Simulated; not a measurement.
# CuO2Ca2Cl2, a composed functional: a self-consistent calculation at fixed positions

Program: an electronic-structure code (development build), plane waves with its own PAW datasets. The cell matches entry 2002174 of the Crystallography Open Database, at 1.025 times its volume per atom.

## Input

Lengths are in Å, energies in eV and positions fractional. Keys for the starting density, mixing and convergence are left out.

```yaml
crystal:
  lattice:
    - [-1.94916772, 1.94916772, 7.55012586]
    - [1.94916772, -1.94916772, 7.55012586]
    - [1.94916772, 1.94916772, -7.55012586]
  atoms:
    - { symbol: Cu, position: [0.0, 0.0, 0.0] }
    - { symbol: O, position: [0.5, 0.0, 0.5] }
    - { symbol: O, position: [0.0, 0.5, 0.5] }
    - { symbol: Ca, position: [0.3957, 0.3957, 0.0] }
    - { symbol: Ca, position: [0.6043, 0.6043, 0.0] }
    - { symbol: Cl, position: [0.1826, 0.1826, 0.0] }
    - { symbol: Cl, position: [0.8174, 0.8174, 0.0] }
kpoints:
  mp_grid: { grid: [5, 5, 6], shift: [0.5, 0.5, 0.5] }
magnetization:
  spin_polarized: false
scf:
  occupations: { method: fermi_dirac }
  lower_state_search: "off"
hamiltonian:
  pseudopotentials: { kind: paw }
  xc: { exchange: rpw86, correlation: lyp }
basis:
  ecutwfc: 420
```

## Result

- Free energy: -13678.1421 eV per cell, -1954.0203 eV per atom (its zero depends on the PAW datasets)
- Energy extrapolated to zero smearing: -13678.1268 eV per cell
- Valence electrons: 65
- k-points at the start of the run: 45
- Spin: not polarised

Electrons near each atom are the smooth valence density's integral over a sphere (radii in Å: Cu 1.40, O 0.95, Ca 1.40, Cl 1.28). The spheres may overlap, only waves up to 11 Å⁻¹ are summed, and the values aren't ionic charges.

| Atom | Electrons |
|---|---|
| Cu 1 | 19.13 |
| O 2 | 5.71 |
| O 3 | 5.71 |
| Ca 4 | 8.43 |
| Ca 5 | 8.43 |
| Cl 6 | 6.26 |
| Cl 7 | 6.26 |

Long-wave Fourier components of the smooth valence density, as its integral over the cell times exp(-iG·r), in electrons:

| h k l | d, Å | Re | Im |
|---|---|---|---|
| 1 1 -1 | 7.550 | 25.8 | 0.00 |
| 2 2 -2 | 3.775 | 13.4 | 0.00 |
| 0 1 0 | 3.775 | 9.06 | 0.00 |
| 0 1 -1 | 3.775 | 9.06 | 0.00 |
| 1 0 0 | 3.775 | 9.06 | 0.00 |
| 1 0 -1 | 3.775 | 9.06 | 0.00 |
| 1 2 -1 | 3.082 | 11.9 | 0.00 |
| 1 2 -2 | 3.082 | 11.9 | 0.00 |
| 2 1 -1 | 3.082 | 11.9 | 0.00 |
| 2 1 -2 | 3.082 | 11.9 | 0.00 |
| 0 0 1 | 2.756 | 22.0 | 0.00 |
| 1 -1 0 | 2.756 | 22.0 | 0.00 |
| 0 2 -1 | 2.589 | 4.20 | 0.00 |
| 1 1 0 | 2.589 | 4.20 | 0.00 |

This state isn't known to be the ground state.
